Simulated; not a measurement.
# Co2, LDA with spin-orbit coupling: a self-consistent calculation at fixed positions

Program: an electronic-structure code (development build), plane waves with its own PAW datasets. The cell is a known structure type with other elements put in, at an estimated volume. It was generated, and needn't be a real material.

## Input

Lengths are in Å, energies in eV and positions fractional. Keys for the starting density, mixing and convergence are left out.

```yaml
crystal:
  lattice:
    - [2.48778313, -0.02014713, -0.08151493]
    - [-0.08415377, 2.64326483, -0.01262886]
    - [0.19291158, -0.11054496, 3.6057179]
  atoms:
    - { symbol: Co, position: [0.997240859, 0.00776291, 0.011434835], spin: 2.56, spin_axis: [0.0, 0.0, 1.0] }
    - { symbol: Co, position: [0.485250662, 0.506472768, 0.537455331], spin: 2.56, spin_axis: [0.86603, 0.0, 0.5] }
kpoints:
  mp_grid: { grid: [7, 7, 5], shift: [0.5, 0.5, 0.5] }
magnetization:
  noncollinear: true
  spin_orbit: true
scf:
  occupations: { method: gaussian, width: 0.0731 }
hamiltonian:
  pseudopotentials: { kind: paw_fr }
  xc: lda
basis:
  ecutwfc: 420
```

## Result

The moments were held by a constraint that the input above leaves out: spin_locking {"lock_directions": true}.

- Free energy: -10125.3590 eV per cell, -5062.6795 eV per atom (its zero depends on the PAW datasets)
- Energy extrapolated to zero smearing: -10125.3545 eV per cell
- Valence electrons: 34
- k-points at the start of the run: 245
- Spin: spinor wavefunctions
- Total spin moment of the cell: about (1.4, 0.0, 2.4) μB

Electrons near each atom are the smooth valence density's integral over a sphere (radii in Å: Co 1.39). The spheres may overlap, only waves up to 11 Å⁻¹ are summed, and the values aren't ionic charges. The spin moments are the program's own, under a smooth weight round each atom that overlaps its neighbours', so an atom can show some of a neighbour's spin and they needn't add up to the total.

| Atom | Electrons | Spin moment (x, y, z), μB |
|---|---|---|
| Co 1 | 16.81 | 0.01, 0.00, 1.59 |
| Co 2 | 16.81 | 1.37, 0.00, 0.81 |

Long-wave Fourier components of the smooth valence density, as its integral over the cell times exp(-iG·r), in electrons:

| h k l | d, Å | Re | Im |
|---|---|---|---|
| 0 0 1 | 3.609 | 0.34 | 2.22 |
| 0 1 0 | 2.641 | 0.00 | -0.09 |
| 1 0 0 | 2.487 | 0.05 | -0.85 |
| 0 1 -1 | 2.169 | 20.2 | 2.20 |
| 0 1 1 | 2.095 | 19.3 | -3.88 |
| 1 0 1 | 2.067 | 19.4 | -1.92 |
| 1 0 -1 | 2.029 | 18.7 | 3.95 |
| 1 -1 0 | 1.847 | 17.6 | 1.76 |
| 0 0 2 | 1.805 | 16.3 | -5.16 |
| 1 1 0 | 1.776 | 17.0 | 0.17 |
| 1 -1 1 | 1.671 | 0.04 | 0.77 |
| 1 -1 -1 | 1.618 | 0.45 | -1.72 |
| 1 1 -1 | 1.600 | 0.31 | -1.85 |
| 1 1 1 | 1.587 | 0.09 | 0.59 |
